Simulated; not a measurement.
# CsCl3Au, B3LYP: a self-consistent calculation at fixed positions

Program: an electronic-structure code (development build), plane waves with its own PAW datasets. The cell is strained, with displaced atoms. It was generated, and needn't be a real material.

## Input

Lengths are in Å, energies in eV and positions fractional. Keys for the starting density, mixing and convergence are left out.

```yaml
crystal:
  lattice:
    - [4.889113, -0.004864, -0.051293]
    - [-0.004864, 4.772852, -0.000429]
    - [-0.051293, -0.000429, 4.737645]
  atoms:
    - { symbol: Cs, position: [0.546365, 0.487977, 0.506642] }
    - { symbol: Cl, position: [0.460237, 0.978346, 0.006981] }
    - { symbol: Cl, position: [0.025434, 0.449945, 0.992314] }
    - { symbol: Cl, position: [0.056947, 0.975929, 0.486009] }
    - { symbol: Au, position: [0.987828, 0.000194, 0.960934] }
kpoints:
  mp_grid: { grid: [2, 3, 3], shift: [0, 0, 0] }
magnetization:
  spin_polarized: false
scf:
  occupations: { method: cold, width: 0.1674 }
hamiltonian:
  pseudopotentials: { kind: paw }
  xc: b3lyp
basis:
  ecutwfc: 420
```

## Result

The hybrid ran on the mesh above. Its free energy and density were then corrected to a 4×4×4 mesh, by adding the change that a BLYP run showed between the two meshes.

- Free energy: -22107.7404 eV per cell, -4421.5481 eV per atom (its zero depends on the PAW datasets)
- Valence electrons: 49
- k-points at the start of the run: 10
- Spin: not polarised

Electrons near each atom are the smooth valence density's integral over a sphere (radii in Å: Cs 1.40, Cl 1.28, Au 1.40). The spheres may overlap, only waves up to 11 Å⁻¹ are summed, and the values aren't ionic charges.

| Atom | Electrons |
|---|---|
| Cs 1 | 6.73 |
| Cl 2 | 6.36 |
| Cl 3 | 6.51 |
| Cl 4 | 6.41 |
| Au 5 | 18.21 |

Long-wave Fourier components of the smooth valence density, as the integral over the cell of the density times exp(-iG·r), in electrons:

| h k l | d, Å | Re | Im |
|---|---|---|---|
| 1 0 0 | 4.888 | 15.2 | -1.26 |
| 0 1 0 | 4.773 | 15.2 | -0.57 |
| 0 0 1 | 4.737 | 14.6 | 3.51 |
| 1 0 -1 | 3.439 | 12.8 | -3.37 |
| 1 -1 0 | 3.418 | 12.2 | -0.92 |
| 1 1 0 | 3.412 | 12.6 | -2.85 |
| 1 0 1 | 3.366 | 11.7 | 2.66 |
| 0 1 -1 | 3.362 | 12.0 | -3.30 |
| 0 1 1 | 3.362 | 12.3 | 1.17 |
| 1 -1 -1 | 2.792 | -0.13 | 1.87 |
| 1 1 -1 | 2.788 | -0.79 | -2.14 |
| 1 -1 1 | 2.753 | -0.76 | 6.74 |
| 1 1 1 | 2.749 | -1.14 | 2.73 |
| 2 0 0 | 2.444 | 17.2 | -0.61 |

This state isn't known to be the ground state.
